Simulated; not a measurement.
# PdTl2Cl6, a composed functional: a self-consistent calculation at fixed positions

Program: an electronic-structure code (development build), plane waves with its own PAW datasets. The cell is a known structure type with other elements put in, then strained and with its atoms displaced. It was generated, and needn't be a real material.

## Input

Lengths are in Å, energies in eV and positions fractional. Keys for the starting density, mixing and convergence are left out.

```yaml
crystal:
  lattice:
    - [0.089523, 4.924229, 5.054176]
    - [5.01145, 0.069273, 5.074426]
    - [4.957195, 4.890225, 0.123528]
  atoms:
    - { symbol: Pd, position: [0.005173, 0.995228, 0.995616] }
    - { symbol: Tl, position: [0.244779, 0.248448, 0.257916] }
    - { symbol: Tl, position: [0.74632, 0.752355, 0.754391] }
    - { symbol: Cl, position: [0.75406, 0.252015, 0.246616] }
    - { symbol: Cl, position: [0.242402, 0.757321, 0.244182] }
    - { symbol: Cl, position: [0.245471, 0.764901, 0.751646] }
    - { symbol: Cl, position: [0.753544, 0.251043, 0.754419] }
    - { symbol: Cl, position: [0.244951, 0.242683, 0.757363] }
    - { symbol: Cl, position: [0.754445, 0.761036, 0.254999] }
kpoints:
  mp_grid: { grid: [3, 3, 3], shift: [0.5, 0.0, 0.0] }
magnetization:
  spin_polarized: false
scf:
  occupations: { method: fermi_dirac }
  lower_state_search: "off"
hamiltonian:
  pseudopotentials: { kind: paw }
  xc: { exchange: { rpbe: 0.83, b88: 0.17 }, correlation: lyp }
basis:
  ecutwfc: 420
```

## Result

- Free energy: -36391.3336 eV per cell, -4043.4815 eV per atom (its zero depends on the PAW datasets)
- Energy extrapolated to zero smearing: -36391.3275 eV per cell
- Valence electrons: 86
- k-points at the start of the run: 14
- Spin: not polarised

Electrons near each atom are the smooth valence density's integral over a sphere (radii in Å: Pd 1.40, Tl 1.40, Cl 1.28). The spheres may overlap, only waves up to 11 Å⁻¹ are summed, and the values aren't ionic charges.

| Atom | Electrons |
|---|---|
| Pd 1 | 17.20 |
| Tl 2 | 11.09 |
| Tl 3 | 11.09 |
| Cl 4 | 6.13 |
| Cl 5 | 6.17 |
| Cl 6 | 6.18 |
| Cl 7 | 6.16 |
| Cl 8 | 6.14 |
| Cl 9 | 6.15 |

Long-wave Fourier components of the smooth valence density, as its integral over the cell times exp(-iG·r), in electrons:

| h k l | d, Å | Re | Im |
|---|---|---|---|
| 1 1 1 | 5.809 | 17.4 | 0.30 |
| 0 1 0 | 5.701 | 17.2 | 0.39 |
| 1 0 0 | 5.672 | 16.7 | -0.47 |
| 0 0 1 | 5.620 | 15.9 | 0.41 |
| 1 1 0 | 5.000 | 5.97 | -1.14 |
| 0 1 1 | 4.938 | 5.90 | 1.42 |
| 1 0 1 | 4.872 | 5.88 | -0.37 |
| 1 2 1 | 3.565 | 20.4 | 1.53 |
| 2 1 1 | 3.526 | 20.2 | 0.12 |
| 1 1 2 | 3.480 | 19.9 | -0.48 |
| 1 0 -1 | 3.464 | 19.9 | 0.04 |
| 1 -1 0 | 3.456 | 19.9 | -0.99 |
| 0 1 -1 | 3.454 | 19.9 | 0.15 |
| 2 2 1 | 3.048 | 11.5 | 0.30 |

This state isn't known to be the ground state.
